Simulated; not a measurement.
# ErPt3, PBE: a self-consistent calculation at fixed positions

Program: an electronic-structure code (development build), plane waves with its own PAW datasets. The cell is a known structure type with other elements put in, at an estimated volume. It was generated, and needn't be a real material.

## Input

Lengths are in Å, energies in eV and positions fractional. Keys for the starting density, mixing and convergence are left out.

```yaml
crystal:
  lattice:
    - [4.02924511, 0.0, 0.0]
    - [0.0, 4.02924511, 0.0]
    - [0.0, 0.0, 4.02924511]
  atoms:
    - { symbol: Er, position: [0.0, 0.0, 0.0], spin: 3, spin_axis: [1.0, 0.0, 0.0] }
    - { symbol: Pt, position: [0.0, 0.5, 0.5] }
    - { symbol: Pt, position: [0.5, 0.0, 0.5] }
    - { symbol: Pt, position: [0.5, 0.5, 0.0] }
kpoints:
  mp_grid: { grid: [5, 5, 5], shift: [0.5, 0.5, 0.5] }
magnetization:
  noncollinear: true
  spin_orbit: false
  spin_spiral: { q: [-0.359, 0.162, 0.324] }
scf:
  occupations: { method: fermi_dirac }
hamiltonian:
  pseudopotentials: { kind: paw }
  xc: pbe
basis:
  ecutwfc: 420
```

## Result

- Free energy: -49659.7213 eV per cell, -12414.9303 eV per atom (its zero depends on the PAW datasets)
- Energy extrapolated to zero smearing: -49659.6551 eV per cell
- Valence electrons: 76
- k-points at the start of the run: 63
- Spin: spinor wavefunctions

Electrons near each atom are the smooth valence density's integral over a sphere (radii in Å: Er 1.40, Pt 1.40). The spheres may overlap, only waves up to 11 Å⁻¹ are summed, and the values aren't ionic charges. The spin moments are the program's own, under a smooth weight round each atom that overlaps its neighbours', so an atom can show some of a neighbour's spin and they needn't add up to the total. Each is in the spiral's frame at its atom.

| Atom | Electrons | Spin moment (x, y, z), μB |
|---|---|---|
| Er 1 | 20.26 | 2.72, 0.00, 0.00 |
| Pt 2 | 17.09 | 0.02, 0.00, 0.00 |
| Pt 3 | 17.09 | 0.01, 0.00, 0.00 |
| Pt 4 | 17.09 | 0.01, 0.00, 0.00 |

Long-wave Fourier components of the smooth valence density, as its integral over the cell times exp(-iG·r), in electrons:

| h k l | d, Å | Re | Im |
|---|---|---|---|
| 0 0 1 | 4.029 | 3.55 | 0.00 |
| 0 1 0 | 4.029 | 3.55 | 0.00 |
| 1 0 0 | 4.029 | 3.55 | 0.00 |
| 0 1 1 | 2.849 | 3.61 | 0.00 |
| 0 1 -1 | 2.849 | 3.61 | 0.00 |
| 1 0 1 | 2.849 | 3.62 | 0.00 |
| 1 0 -1 | 2.849 | 3.61 | 0.00 |
| 1 1 0 | 2.849 | 3.61 | 0.00 |
| 1 -1 0 | 2.849 | 3.61 | 0.00 |
| 1 1 1 | 2.326 | 36.0 | 0.00 |
| 1 1 -1 | 2.326 | 36.0 | 0.00 |
| 1 -1 1 | 2.326 | 36.0 | 0.00 |
| 1 -1 -1 | 2.326 | 36.0 | 0.00 |
| 0 0 2 | 2.015 | 29.5 | 0.00 |

This state isn't known to be the ground state. An open f shell has many self-consistent states, and a run often ends in a higher one.
